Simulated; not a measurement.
# B4Ru2N2Ag2O4, PBE: a self-consistent calculation at fixed positions

Program: an electronic-structure code (development build), plane waves with its own PAW datasets. The cell is a stack of two films. It was generated, and needn't be a real material.

## Input

Lengths are in Å, energies in eV and positions fractional. Keys for the starting density, mixing and convergence are left out.

```yaml
crystal:
  lattice:
    - [4.251895, 0.015103, 0.030883]
    - [-0.047223, -3.738282, 0.023078]
    - [0.081355, -0.071437, 11.003194]
  atoms:
    - { symbol: B, position: [0.955347, 0.3616, 0.23069] }
    - { symbol: B, position: [0.979891, 0.357529, 0.033066] }
    - { symbol: B, position: [0.689308, 0.835801, 0.064532] }
    - { symbol: B, position: [0.676306, 0.857368, 0.18067] }
    - { symbol: Ru, position: [0.470168, 0.371733, 0.288566] }
    - { symbol: Ru, position: [0.165572, 0.87168, 0.130524] }
    - { symbol: "N", position: [0.635496, 0.793755, 0.392177] }
    - { symbol: "N", position: [0.332289, 0.09698, 0.721743] }
    - { symbol: Ag, position: [0.021857, 0.408474, 0.570062] }
    - { symbol: Ag, position: [0.734913, 0.720249, 0.910935] }
    - { symbol: O, position: [0.884355, 0.846231, 0.443796] }
    - { symbol: O, position: [0.586929, 0.194306, 0.765093] }
    - { symbol: O, position: [0.589337, 0.509122, 0.438644] }
    - { symbol: O, position: [0.241542, 0.828471, 0.753508] }
kpoints:
  mp_grid: { grid: [4, 5, 2], shift: [0.5, 0.5, 0.0] }
magnetization:
  spin_polarized: false
scf:
  occupations: { method: gaussian, width: 0.0198 }
  lower_state_search: "off"
hamiltonian:
  pseudopotentials: { kind: paw }
  xc: pbe
basis:
  ecutwfc: 420
```

## Result

- Free energy: -30577.9498 eV per cell, -2184.1393 eV per atom (its zero depends on the PAW datasets)
- Energy extrapolated to zero smearing: -30577.9491 eV per cell
- Valence electrons: 116
- k-points at the start of the run: 20
- Spin: not polarised

Electrons near each atom are the smooth valence density's integral over a sphere (radii in Å: B 1.15, Ru 1.40, N 1.02, Ag 1.40, O 0.95). The spheres may overlap, only waves up to 11 Å⁻¹ are summed, and the values aren't ionic charges.

| Atom | Electrons |
|---|---|
| B 1 | 2.71 |
| B 2 | 2.54 |
| B 3 | 4.08 |
| B 4 | 3.58 |
| Ru 5 | 15.68 |
| Ru 6 | 15.44 |
| N 7 | 6.55 |
| N 8 | 6.64 |
| Ag 9 | 17.89 |
| Ag 10 | 18.34 |
| O 11 | 6.10 |
| O 12 | 5.99 |
| O 13 | 6.33 |
| O 14 | 6.27 |

Long-wave Fourier components of the smooth valence density, as its integral over the cell times exp(-iG·r), in electrons:

| h k l | d, Å | Re | Im |
|---|---|---|---|
| 0 0 1 | 11.002 | -2.20 | -6.46 |
| 0 0 2 | 5.501 | -0.98 | 1.07 |
| 1 0 0 | 4.251 | 1.08 | 7.87 |
| 1 0 1 | 3.985 | -8.70 | 10.9 |
| 1 0 -1 | 3.946 | -0.43 | -3.77 |
| 0 1 0 | 3.738 | -9.00 | 11.9 |
| 0 0 3 | 3.667 | -9.03 | 4.29 |
| 0 1 1 | 3.553 | 16.7 | 22.1 |
| 0 1 -1 | 3.525 | 16.0 | 17.7 |
| 1 0 2 | 3.388 | -5.39 | -7.92 |
| 1 0 -2 | 3.340 | 48.1 | 41.0 |
| 0 1 2 | 3.110 | -20.2 | 7.15 |
| 0 1 -2 | 3.073 | 1.49 | 17.9 |
| 1 -1 0 | 2.830 | 10.0 | -11.8 |

This state isn't known to be the ground state.
